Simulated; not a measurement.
# Te2Zr2, PBE: a self-consistent calculation at fixed positions

Program: an electronic-structure code (development build), plane waves with its own PAW datasets. The cell matches entry 1522927 of the Crystallography Open Database, at 0.981 times its volume per atom.

## Input

Lengths are in Å, energies in eV and positions fractional. Keys for the starting density, mixing and convergence are left out.

```yaml
crystal:
  lattice:
    - [1.968552, 3.40963, 0.0]
    - [-1.968552, 3.40963, 0.0]
    - [0.0, 0.0, 6.650944]
  atoms:
    - { symbol: Te, position: [0.3333, 0.3334, 0.25] }
    - { symbol: Te, position: [0.6666, 0.6667, 0.75] }
    - { symbol: Zr, position: [0.0, 0.0, 0.0] }
    - { symbol: Zr, position: [0.0, 0.0, 0.5] }
kpoints:
  mp_grid: { grid: [5, 5, 3], shift: [0.0, 0.0, 0.5] }
magnetization:
  spin_polarized: false
scf:
  occupations: { method: fermi_dirac, width: 0.0218 }
  lower_state_search: "off"
hamiltonian:
  pseudopotentials: { kind: paw }
  xc: pbe
basis:
  ecutwfc: 420
```

## Result

- Free energy: -22329.8763 eV per cell, -5582.4691 eV per atom (its zero depends on the PAW datasets)
- Energy extrapolated to zero smearing: -22329.8710 eV per cell
- Valence electrons: 56
- k-points at the start of the run: 18
- Spin: not polarised

Electrons near each atom are the smooth valence density's integral over a sphere (radii in Å: Te 1.40, Zr 1.40). The spheres may overlap, only waves up to 11 Å⁻¹ are summed, and the values aren't ionic charges.

| Atom | Electrons |
|---|---|
| Te 1 | 14.45 |
| Te 2 | 14.45 |
| Zr 3 | 10.27 |
| Zr 4 | 10.27 |

Long-wave Fourier components of the smooth valence density, as the integral over the cell of the density times exp(-iG·r), in electrons:

| h k l | d, Å | Re | Im |
|---|---|---|---|
| 0 1 0 | 3.410 | 3.25 | 0.00 |
| 1 0 0 | 3.410 | 3.25 | 0.00 |
| 1 1 0 | 3.410 | 3.26 | 0.00 |
| 0 0 2 | 3.325 | -7.23 | 0.00 |
| 0 1 1 | 3.034 | -16.4 | 0.01 |
| 0 1 -1 | 3.034 | 16.4 | -0.01 |
| 1 0 1 | 3.034 | -16.4 | -0.01 |
| 1 0 -1 | 3.034 | 16.4 | 0.01 |
| 1 1 1 | 3.034 | 16.4 | 0.00 |
| 1 1 -1 | 3.034 | -16.4 | 0.00 |
| 0 1 2 | 2.381 | 16.0 | 0.00 |
| 0 1 -2 | 2.381 | 16.0 | 0.00 |
| 1 0 2 | 2.381 | 16.0 | 0.00 |
| 1 0 -2 | 2.381 | 16.0 | 0.00 |

This state isn't known to be the ground state.
